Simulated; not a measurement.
# CdK4P2Cu, PBE: a self-consistent calculation at fixed positions

Program: an electronic-structure code (development build), plane waves with its own PAW datasets. The cell is a crystal's, with a point defect. It was generated, and needn't be a real material.

## Input

Lengths are in Å, energies in eV and positions fractional. Keys for the starting density, mixing and convergence are left out.

```yaml
crystal:
  lattice:
    - [3.258929, 5.627223, -0.052847]
    - [-3.200123, 5.593271, 0.04109]
    - [-3.368454, 1.842355, 10.411243]
  atoms:
    - { symbol: Cd, position: [0.988482, 0.006773, 0.001085] }
    - { symbol: K, position: [0.382384, 0.231178, 0.172534] }
    - { symbol: K, position: [0.616561, 0.784531, 0.830731] }
    - { symbol: P, position: [0.086198, 0.824147, 0.267983] }
    - { symbol: P, position: [0.906337, 0.187819, 0.740706] }
    - { symbol: K, position: [0.209009, 0.583992, 0.616] }
    - { symbol: K, position: [0.783071, 0.416969, 0.370684] }
    - { symbol: Cu, position: [0.479061, 0.976865, 0.499906] }
  symmetry: { detect: false, time_reversal: true }
kpoints:
  mp_grid: { grid: [3, 4, 2], shift: [0.0, 0.0, 0.0] }
magnetization:
  spin_polarized: true
scf:
  occupations: { method: fermi_dirac, width: 0.0155 }
  lower_state_search: "off"
hamiltonian:
  pseudopotentials: { kind: paw }
  xc: pbe
total_charge: 1
basis:
  ecutwfc: 420
```

## Result

- Free energy: -22542.9567 eV per cell, -2817.8696 eV per atom (its zero depends on the PAW datasets)
- Energy extrapolated to zero smearing: -22542.9542 eV per cell
- Valence electrons: 84
- k-points at the start of the run: 14
- Spin: collinear
- Total spin moment of the cell: about -1.1 μB

Electrons near each atom are the smooth valence density's integral over a sphere (radii in Å: Cd 1.40, K 1.40, P 1.39, Cu 1.40). The spheres may overlap, only waves up to 11 Å⁻¹ are summed, and the values aren't ionic charges. The spin moments are the program's own, from other spheres that don't overlap.

| Atom | Electrons | Spin moment, μB |
|---|---|---|
| Cd 1 | 18.59 | 0.00 |
| K 2 | 7.77 | 0.00 |
| K 3 | 7.77 | 0.00 |
| P 4 | 3.97 | -0.28 |
| P 5 | 3.97 | -0.32 |
| K 6 | 7.77 | 0.00 |
| K 7 | 7.77 | 0.00 |
| Cu 8 | 18.00 | -0.05 |

Long-wave Fourier components of the smooth valence density, as its integral over the cell times exp(-iG·r), in electrons:

| h k l | d, Å | Re | Im |
|---|---|---|---|
| 0 0 1 | 10.363 | -4.27 | -0.71 |
| 1 1 0 | 5.523 | 0.09 | -3.73 |
| 1 0 0 | 5.507 | -0.62 | -0.84 |
| 0 1 1 | 5.507 | -0.40 | -3.03 |
| 1 0 -1 | 5.331 | 29.5 | 4.08 |
| 1 1 1 | 5.274 | 27.7 | 4.05 |
| 0 1 0 | 5.205 | 27.7 | 1.56 |
| 0 0 2 | 5.181 | 19.7 | 0.40 |
| 0 1 2 | 4.580 | 23.6 | 3.25 |
| 1 1 -1 | 4.553 | 22.5 | 5.49 |
| 1 0 1 | 4.500 | 23.4 | 3.84 |
| 1 0 -2 | 4.225 | 18.9 | -1.66 |
| 1 1 2 | 4.161 | 18.8 | -3.41 |
| 0 1 -1 | 4.101 | 18.2 | -3.90 |

This state isn't known to be the ground state.
